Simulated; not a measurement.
# S3Br3Na9, PBE: a self-consistent calculation at fixed positions

Program: an electronic-structure code (development build), plane waves with its own PAW datasets. The cell is a slab in vacuum. It was generated, and needn't be a real material.

## Input

Lengths are in Å, energies in eV and positions fractional. Keys for the starting density, mixing and convergence are left out.

```yaml
crystal:
  lattice:
    - [4.733552, 0.0, 0.0]
    - [-0.364282, -4.650425, 0.0]
    - [0.0, 0.0, 22.169297]
  atoms:
    - { symbol: S, position: [0.985464, 0.970729, 0.160815] }
    - { symbol: S, position: [0.955439, 0.961539, 0.377464] }
    - { symbol: S, position: [0.91769, 0.969911, 0.598664] }
    - { symbol: Br, position: [0.485572, 0.473778, 0.056537] }
    - { symbol: Br, position: [0.458074, 0.483992, 0.271678] }
    - { symbol: Br, position: [0.443536, 0.473046, 0.492112] }
    - { symbol: Na, position: [0.991403, 0.008803, 0.055316] }
    - { symbol: Na, position: [0.978132, 0.960292, 0.270125] }
    - { symbol: Na, position: [0.946973, 0.965659, 0.488239] }
    - { symbol: Na, position: [0.961185, 0.514471, 0.167723] }
    - { symbol: Na, position: [0.957762, 0.458531, 0.387896] }
    - { symbol: Na, position: [0.95022, 0.464289, 0.599876] }
    - { symbol: Na, position: [0.490246, 0.983936, 0.166046] }
    - { symbol: Na, position: [0.475054, 0.957969, 0.380043] }
    - { symbol: Na, position: [0.437949, 0.948717, 0.603558] }
kpoints:
  mp_grid: { grid: [4, 4, 1], shift: [0.0, 0.0, 0.0] }
magnetization:
  spin_polarized: false
scf:
  occupations: { method: fermi_dirac, width: 0.0378 }
  lower_state_search: "off"
hamiltonian:
  pseudopotentials: { kind: paw }
  xc: pbe
basis:
  ecutwfc: 420
```

## Result

- Free energy: -24446.7985 eV per cell, -1629.7866 eV per atom (its zero depends on the PAW datasets)
- Energy extrapolated to zero smearing: -24446.7985 eV per cell
- Valence electrons: 120
- k-points at the start of the run: 10
- Spin: not polarised

Electrons near each atom are the smooth valence density's integral over a sphere (radii in Å: S 1.32, Br 1.40, Na 1.40). The spheres may overlap, only waves up to 11 Å⁻¹ are summed, and the values aren't ionic charges.

| Atom | Electrons |
|---|---|
| S 1 | 5.64 |
| S 2 | 5.61 |
| S 3 | 5.53 |
| Br 4 | 6.07 |
| Br 5 | 6.09 |
| Br 6 | 6.08 |
| Na 7 | 8.34 |
| Na 8 | 8.53 |
| Na 9 | 8.48 |
| Na 10 | 8.70 |
| Na 11 | 8.60 |
| Na 12 | 8.61 |
| Na 13 | 8.57 |
| Na 14 | 8.58 |
| Na 15 | 8.57 |

Long-wave Fourier components of the smooth valence density, as its integral over the cell times exp(-iG·r), in electrons:

| h k l | d, Å | Re | Im |
|---|---|---|---|
| 0 0 1 | 22.169 | -27.6 | -44.6 |
| 0 0 2 | 11.085 | 9.87 | -23.3 |
| 0 0 3 | 7.390 | -3.18 | 0.80 |
| 0 0 4 | 5.542 | -21.8 | -6.92 |
| 1 0 0 | 4.719 | 21.0 | 6.18 |
| 0 1 0 | 4.650 | 21.1 | 6.00 |
| 1 0 1 | 4.616 | -3.29 | -10.9 |
| 1 0 -1 | 4.616 | -6.83 | 5.09 |
| 0 1 1 | 4.551 | -1.42 | -11.1 |
| 0 1 -1 | 4.551 | -7.20 | 5.17 |
| 0 0 5 | 4.434 | 23.7 | 1.02 |
| 1 0 2 | 4.342 | 3.28 | -2.98 |
| 1 0 -2 | 4.342 | 1.42 | 5.01 |
| 0 1 2 | 4.288 | 2.02 | -6.55 |

This state isn't known to be the ground state.
